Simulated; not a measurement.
# Sb2Te2Zr2F, a composed functional: a self-consistent calculation at fixed positions

Program: an electronic-structure code (development build), plane waves with its own PAW datasets. The cell is a crystal's, with a point defect. It was generated, and needn't be a real material.

## Input

Lengths are in Å, energies in eV and positions fractional. Keys for the starting density, mixing and convergence are left out.

```yaml
crystal:
  lattice:
    - [4.360256, -0.039377, -0.090199]
    - [-0.039377, 4.478186, -0.061033]
    - [-0.18917, -0.128001, 9.09651]
  atoms:
    - { symbol: Sb, position: [0.015733, 0.035017, 0.990763] }
    - { symbol: Sb, position: [0.509387, 0.507789, 0.993336] }
    - { symbol: Te, position: [0.02341, 0.47629, 0.639821] }
    - { symbol: Te, position: [0.462509, 0.959201, 0.368034] }
    - { symbol: Zr, position: [0.015675, 0.507435, 0.259796] }
    - { symbol: Zr, position: [0.511999, 0.987014, 0.73556] }
    - { symbol: F, position: [0.989825, 0.480843, 0.954827] }
kpoints:
  mp_grid: { grid: [3, 3, 1], shift: [0, 0, 0] }
magnetization:
  spin_polarized: false
scf:
  occupations: { method: fermi_dirac }
hamiltonian:
  pseudopotentials: { kind: paw }
  xc:
    exchange: pbe
    correlation: pbe
    exx: { coeff: 0.21, omega: 0.107 }
total_charge: -1
basis:
  ecutwfc: 420
```

## Result

The hybrid ran on the mesh above. Its free energy and density were then corrected to a 4×4×2 mesh, by adding the change that a PBE run showed between the two meshes.

- Free energy: -36111.7098 eV per cell, -5158.8157 eV per atom (its zero depends on the PAW datasets)
- Valence electrons: 94
- k-points at the start of the run: 5
- Spin: not polarised

Electrons near each atom are the smooth valence density's integral over a sphere (radii in Å: Sb 1.40, Te 1.40, Zr 1.40, F 0.96). The spheres may overlap, only waves up to 11 Å⁻¹ are summed, and the values aren't ionic charges.

| Atom | Electrons |
|---|---|
| Sb 1 | 13.28 |
| Sb 2 | 13.23 |
| Te 3 | 14.16 |
| Te 4 | 14.17 |
| Zr 5 | 9.83 |
| Zr 6 | 9.79 |
| F 7 | 6.90 |

Long-wave Fourier components of the smooth valence density, as its integral over the cell times exp(-iG·r), in electrons:

| h k l | d, Å | Re | Im |
|---|---|---|---|
| 0 0 1 | 9.088 | 13.2 | 3.73 |
| 0 0 2 | 4.544 | 8.30 | 5.34 |
| 0 1 0 | 4.476 | -6.64 | -0.29 |
| 1 0 0 | 4.357 | 6.23 | -4.91 |
| 0 1 -1 | 4.061 | -10.0 | -0.20 |
| 1 0 -1 | 3.994 | 8.25 | -0.86 |
| 0 1 1 | 3.971 | -2.79 | -6.81 |
| 1 0 1 | 3.866 | 4.01 | 6.61 |
| 0 1 -2 | 3.235 | -0.35 | -17.8 |
| 1 0 -2 | 3.213 | 2.62 | 14.9 |
| 1 -1 0 | 3.152 | -18.5 | 5.65 |
| 0 1 2 | 3.145 | -7.09 | 11.7 |
| 1 1 0 | 3.093 | -17.8 | -8.50 |
| 1 0 2 | 3.081 | 4.35 | -13.2 |

This state isn't known to be the ground state.
